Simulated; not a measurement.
# CaGaHIr, revPBE0: a self-consistent calculation at fixed positions

Program: an electronic-structure code (development build), plane waves with its own PAW datasets. The cell is a known structure type with other elements put in, at an estimated volume. It was generated, and needn't be a real material.

## Input

Lengths are in Å, energies in eV and positions fractional. Keys for the starting density, mixing and convergence are left out.

```yaml
crystal:
  lattice:
    - [2.045735, 3.543315, 0.0]
    - [-2.045735, 3.543315, 0.0]
    - [0.0, 0.0, 4.887079]
  atoms:
    - { symbol: Ca, position: [0.0, 0.0, 0.0] }
    - { symbol: Ga, position: [0.6667, 0.6666, 0.5494] }
    - { symbol: H, position: [0.6667, 0.6666, 0.9031] }
    - { symbol: Ir, position: [0.3333, 0.3334, 0.4444] }
kpoints:
  mp_grid: { grid: [3, 3, 2], shift: [0, 0, 0] }
magnetization:
  spin_polarized: false
scf:
  occupations: { method: fermi_dirac }
hamiltonian:
  pseudopotentials: { kind: paw }
  xc: revpbe0
basis:
  ecutwfc: 420
```

## Result

The hybrid ran on the mesh above. Its free energy and density were then corrected to a 5×5×4 mesh, by adding the change that a revPBE run showed between the two meshes.

- Free energy: -17564.8912 eV per cell, -4391.2228 eV per atom (its zero depends on the PAW datasets)
- Valence electrons: 41
- k-points at the start of the run: 8
- Spin: not polarised

Electrons near each atom are the smooth valence density's integral over a sphere (radii in Å: Ca 1.40, Ga 1.40, H 0.66, Ir 1.40). The spheres may overlap, only waves up to 11 Å⁻¹ are summed, and the values aren't ionic charges.

| Atom | Electrons |
|---|---|
| Ca 1 | 8.36 |
| Ga 2 | 12.50 |
| H 3 | 0.68 |
| Ir 4 | 16.09 |

Long-wave Fourier components of the smooth valence density, as its integral over the cell times exp(-iG·r), in electrons:

| h k l | d, Å | Re | Im |
|---|---|---|---|
| 0 0 1 | 4.887 | -15.3 | -0.88 |
| 0 1 0 | 3.543 | -4.83 | -0.82 |
| 1 0 0 | 3.543 | -4.81 | -0.80 |
| 1 1 0 | 3.543 | -4.81 | 0.80 |
| 0 1 1 | 2.869 | 8.25 | 1.08 |
| 0 1 -1 | 2.869 | 19.3 | 0.92 |
| 1 0 1 | 2.869 | 8.26 | 1.07 |
| 1 0 -1 | 2.869 | 19.3 | 0.89 |
| 1 1 1 | 2.869 | 19.3 | -0.89 |
| 1 1 -1 | 2.869 | 8.26 | -1.07 |
| 0 0 2 | 2.443 | 17.4 | 0.92 |
| 1 2 0 | 2.046 | 17.3 | 0.00 |
| 1 -1 0 | 2.046 | 17.3 | 0.00 |
| 2 1 0 | 2.046 | 17.2 | 0.00 |

This state isn't known to be the ground state.
